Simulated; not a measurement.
# Os2P4, a composed functional: a self-consistent calculation at fixed positions

Program: an electronic-structure code (development build), plane waves with its own PAW datasets. The cell is strained, with displaced atoms. It was generated, and needn't be a real material. It carries a charge of +2 e.

## Input

Lengths are in Å, energies in eV and positions fractional. Keys for the starting density, mixing and convergence are left out.

```yaml
crystal:
  lattice:
    - [5.171579, 0.014373, 0.039498]
    - [0.016604, 5.997684, -0.140564]
    - [0.022561, -0.069498, 2.872441]
  atoms:
    - { symbol: Os, position: [0.064299, 0.986723, 0.996507] }
    - { symbol: Os, position: [0.513478, 0.468625, 0.528553] }
    - { symbol: P, position: [0.134038, 0.396875, 0.958633] }
    - { symbol: P, position: [0.821568, 0.631821, 0.933334] }
    - { symbol: P, position: [0.660111, 0.070951, 0.472749] }
    - { symbol: P, position: [0.318652, 0.87653, 0.553497] }
kpoints:
  mp_grid: { grid: [2, 2, 4], shift: [0, 0, 0] }
magnetization:
  spin_polarized: false
scf:
  occupations: { method: fermi_dirac }
hamiltonian:
  pseudopotentials: { kind: paw }
  xc:
    exchange: hjs_pbesol
    correlation: pbesol
    exx: { coeff: 0.297, omega: 0.259 }
total_charge: 2
basis:
  ecutwfc: 420
```

## Result

The hybrid ran on the mesh above. Its free energy and density were then corrected to a 4×3×6 mesh, by adding the change that a PBEsol run showed between the two meshes.

- Free energy: -25599.0156 eV per cell, -4266.5026 eV per atom (its zero depends on the PAW datasets)
- Valence electrons: 50
- k-points at the start of the run: 12
- Spin: not polarised

Electrons near each atom are the smooth valence density's integral over a sphere (radii in Å: Os 1.40, P 1.39). The spheres may overlap, only waves up to 11 Å⁻¹ are summed, and the values aren't ionic charges.

| Atom | Electrons |
|---|---|
| Os 1 | 15.42 |
| Os 2 | 14.84 |
| P 3 | 4.59 |
| P 4 | 4.88 |
| P 5 | 4.44 |
| P 6 | 6.01 |

Long-wave Fourier components of the smooth valence density, as the integral over the cell of the density times exp(-iG·r), in electrons:

| h k l | d, Å | Re | Im |
|---|---|---|---|
| 0 1 0 | 5.992 | 0.78 | -0.01 |
| 1 0 0 | 5.171 | -0.49 | -3.78 |
| 1 1 0 | 3.927 | 17.4 | -2.52 |
| 1 -1 0 | 3.903 | 16.7 | -7.92 |
| 0 2 0 | 2.996 | 18.6 | 5.36 |
| 0 0 1 | 2.870 | 0.09 | 3.16 |
| 0 1 -1 | 2.638 | 12.0 | 3.66 |
| 1 2 0 | 2.599 | 3.63 | -3.59 |
| 1 -2 0 | 2.586 | -4.15 | -0.74 |
| 2 0 0 | 2.586 | 10.5 | -7.15 |
| 0 1 1 | 2.542 | 11.2 | 0.32 |
| 1 0 1 | 2.526 | 16.4 | -4.24 |
| 1 0 -1 | 2.493 | 15.5 | -2.47 |
| 2 1 0 | 2.379 | -3.56 | -5.23 |

This state isn't known to be the ground state.
